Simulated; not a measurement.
# La2Al8Co2, PBE with spin-orbit coupling: a self-consistent calculation at fixed positions

Program: an electronic-structure code (development build), plane waves with its own PAW datasets. The cell matches entry 1529171 of the Crystallography Open Database, at 0.973 times its volume per atom.

## Input

Lengths are in Å, energies in eV and positions fractional. Keys for the starting density, mixing and convergence are left out.

```yaml
crystal:
  lattice:
    - [7.630302, 0.0, 0.0]
    - [0.0, 4.044526, 0.0]
    - [0.0, 0.0, 6.958527]
  atoms:
    - { symbol: La, position: [0.25, 0.0, 0.388] }
    - { symbol: La, position: [0.75, 0.0, 0.612] }
    - { symbol: Al, position: [0.0, 0.0, 0.0] }
    - { symbol: Al, position: [0.5, 0.0, 0.0] }
    - { symbol: Al, position: [0.25, 0.5, 0.022] }
    - { symbol: Al, position: [0.75, 0.5, 0.978] }
    - { symbol: Co, position: [0.25, 0.0, 0.813] }
    - { symbol: Co, position: [0.75, 0.0, 0.187] }
    - { symbol: Al, position: [0.061, 0.5, 0.708] }
    - { symbol: Al, position: [0.439, 0.5, 0.708] }
    - { symbol: Al, position: [0.561, 0.5, 0.292] }
    - { symbol: Al, position: [0.939, 0.5, 0.292] }
kpoints:
  mp_grid: { grid: [3, 5, 3], shift: [0.0, 0.0, 0.0] }
magnetization:
  noncollinear: true
  spin_orbit: true
scf:
  occupations: { method: fermi_dirac }
hamiltonian:
  pseudopotentials: { kind: paw_fr }
  xc: pbe
basis:
  ecutwfc: 420
```

## Result

- Free energy: -27069.6601 eV per cell, -2255.8050 eV per atom (its zero depends on the PAW datasets)
- Energy extrapolated to zero smearing: -27069.6039 eV per cell
- Valence electrons: 80
- k-points at the start of the run: 12
- Spin: spinor wavefunctions, with every site's spin moment under 0.01 μB

Electrons near each atom are the smooth valence density's integral over a sphere (radii in Å: La 1.40, Al 1.40, Co 1.39). The spheres may overlap, only waves up to 11 Å⁻¹ are summed, and the values aren't ionic charges.

| Atom | Electrons |
|---|---|
| La 1 | 8.29 |
| La 2 | 8.29 |
| Al 3 | 2.41 |
| Al 4 | 2.41 |
| Al 5 | 2.34 |
| Al 6 | 2.34 |
| Co 7 | 17.08 |
| Co 8 | 17.08 |
| Al 9 | 2.18 |
| Al 10 | 2.18 |
| Al 11 | 2.18 |
| Al 12 | 2.18 |

Long-wave Fourier components of the smooth valence density, as its integral over the cell times exp(-iG·r), in electrons:

| h k l | d, Å | Re | Im |
|---|---|---|---|
| 0 0 1 | 6.958 | 5.42 | 0.00 |
| 1 0 1 | 5.141 | 20.6 | 0.00 |
| 1 0 -1 | 5.141 | -20.6 | 0.00 |
| 0 1 0 | 4.045 | 35.8 | 0.00 |
| 2 0 0 | 3.815 | -36.4 | 0.00 |
| 0 1 1 | 3.497 | 3.75 | 0.00 |
| 0 1 -1 | 3.497 | 3.75 | 0.00 |
| 0 0 2 | 3.479 | -17.2 | 0.00 |
| 2 0 1 | 3.345 | -3.68 | 0.00 |
| 2 0 -1 | 3.345 | -3.68 | 0.00 |
| 1 1 1 | 3.179 | 17.7 | 0.00 |
| 1 1 -1 | 3.179 | -17.7 | 0.00 |
| 1 -1 1 | 3.179 | 17.7 | 0.00 |
| 1 -1 -1 | 3.179 | -17.7 | 0.00 |

This state isn't known to be the ground state.
